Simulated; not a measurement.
# C4Cl12F12Si4Br, a composed functional: a self-consistent calculation at fixed positions

Program: an electronic-structure code (development build), plane waves with its own PAW datasets. The cell is a crystal's, with a point defect. It was generated, and needn't be a real material.

## Input

Lengths are in Å, energies in eV and positions fractional. Keys for the starting density, mixing and convergence are left out.

```yaml
crystal:
  lattice:
    - [5.58201, 4.83337, 0.065443]
    - [5.49383, -4.988767, 6.631885]
    - [5.812846, -4.855005, -6.292438]
  atoms:
    - { symbol: C, position: [0.321179, 0.5669, 0.781055] }
    - { symbol: C, position: [0.356175, 0.062505, 0.297378] }
    - { symbol: C, position: [0.640025, 0.937903, 0.693134] }
    - { symbol: C, position: [0.665255, 0.426256, 0.180381] }
    - { symbol: Cl, position: [0.302288, 0.876262, 0.06033] }
    - { symbol: Cl, position: [0.282319, 0.382953, 0.572572] }
    - { symbol: Cl, position: [0.058443, 0.935633, 0.751765] }
    - { symbol: Cl, position: [0.075343, 0.438076, 0.253951] }
    - { symbol: Cl, position: [0.702887, 0.616284, 0.435041] }
    - { symbol: Cl, position: [0.683313, 0.127528, 0.953284] }
    - { symbol: Cl, position: [0.936492, 0.556711, 0.746889] }
    - { symbol: Cl, position: [0.948403, 0.081669, 0.251782] }
    - { symbol: F, position: [0.333683, 0.682287, 0.709597] }
    - { symbol: F, position: [0.387709, 0.185627, 0.181701] }
    - { symbol: F, position: [0.630833, 0.82618, 0.803443] }
    - { symbol: F, position: [0.637361, 0.317943, 0.299056] }
    - { symbol: Cl, position: [0.175609, 0.76808, 0.399756] }
    - { symbol: Cl, position: [0.170306, 0.266261, 0.907494] }
    - { symbol: Cl, position: [0.824507, 0.728397, 0.087514] }
    - { symbol: Cl, position: [0.808818, 0.24603, 0.603079] }
    - { symbol: Si, position: [0.206668, 0.928803, 0.256369] }
    - { symbol: Si, position: [0.163587, 0.435204, 0.763718] }
    - { symbol: Si, position: [0.814867, 0.560657, 0.240317] }
    - { symbol: Si, position: [0.804348, 0.039943, 0.748788] }
    - { symbol: F, position: [0.515906, 0.985098, 0.294056] }
    - { symbol: F, position: [0.528756, 0.472077, 0.804433] }
    - { symbol: F, position: [0.713968, 0.895212, 0.573002] }
    - { symbol: F, position: [0.712008, 0.40678, 0.071043] }
    - { symbol: F, position: [0.486679, 0.499389, 0.198182] }
    - { symbol: F, position: [0.46996, 0.016164, 0.683265] }
    - { symbol: F, position: [0.264648, 0.603245, 0.932431] }
    - { symbol: F, position: [0.317542, 0.108242, 0.41291] }
    - { symbol: Br, position: [0.636698, 0.153819, 0.166248] }
kpoints:
  mp_grid: { grid: [3, 2, 2], shift: [0.5, 0.5, 0.5] }
magnetization:
  spin_polarized: false
scf:
  occupations: { method: fermi_dirac }
  lower_state_search: "off"
hamiltonian:
  pseudopotentials: { kind: paw }
  xc:
    exchange: { pbe: { weight: 1.0, kappa: 0.693, mu: 0.1788 } }
    correlation: { pbe: { weight: 1.0, beta: 0.0599 } }
basis:
  ecutwfc: 420
```

## Result

- Free energy: -28771.6503 eV per cell, -871.8682 eV per atom (its zero depends on the PAW datasets)
- Energy extrapolated to zero smearing: -28771.5808 eV per cell
- Valence electrons: 207
- k-points at the start of the run: 6
- Spin: not polarised

Electrons near each atom are the smooth valence density's integral over a sphere (radii in Å: C 1.06, Cl 1.28, F 0.96, Si 1.40, Br 1.40). The spheres may overlap, only waves up to 11 Å⁻¹ are summed, and the values aren't ionic charges.

| Atom | Electrons |
|---|---|
| C 1 | 4.66 |
| C 2 | 5.36 |
| C 3 | 5.06 |
| C 4 | 6.01 |
| Cl 5 | 6.22 |
| Cl 6 | 6.24 |
| Cl 7 | 6.26 |
| Cl 8 | 6.19 |
| Cl 9 | 6.21 |
| Cl 10 | 6.35 |
| Cl 11 | 6.31 |
| Cl 12 | 6.19 |
| F 13 | 6.89 |
| F 14 | 6.78 |
| F 15 | 6.74 |
| F 16 | 6.76 |
| Cl 17 | 6.29 |
| Cl 18 | 6.26 |
| Cl 19 | 6.24 |
| Cl 20 | 6.14 |
| Si 21 | 4.09 |
| Si 22 | 4.47 |
| Si 23 | 3.88 |
| Si 24 | 3.89 |
| F 25 | 6.88 |
| F 26 | 6.56 |
| F 27 | 6.82 |
| F 28 | 7.11 |
| F 29 | 6.76 |
| F 30 | 6.75 |
| F 31 | 6.64 |
| F 32 | 6.89 |
| Br 33 | 6.87 |

Long-wave Fourier components of the smooth valence density, as the integral over the cell of the density times exp(-iG·r), in electrons:

| h k l | d, Å | Re | Im |
|---|---|---|---|
| 0 1 0 | 9.813 | 1.92 | -7.36 |
| 0 0 1 | 9.685 | 5.73 | -5.87 |
| 0 1 1 | 7.423 | -34.5 | -6.68 |
| 1 0 0 | 7.310 | -30.9 | 4.12 |
| 0 1 -1 | 6.463 | 10.0 | 0.22 |
| 1 0 1 | 6.155 | 2.68 | 8.50 |
| 1 1 0 | 6.098 | -1.32 | 8.56 |
| 1 -1 0 | 5.652 | -12.6 | -4.73 |
| 1 1 1 | 5.618 | 1.03 | 0.90 |
| 1 0 -1 | 5.559 | -6.29 | -4.64 |
| 0 2 0 | 4.907 | 23.1 | -1.16 |
| 1 -1 1 | 4.886 | -42.9 | 1.89 |
| 1 -1 -1 | 4.876 | 40.1 | -5.34 |
| 0 0 2 | 4.843 | -43.6 | -7.05 |

This state isn't known to be the ground state.
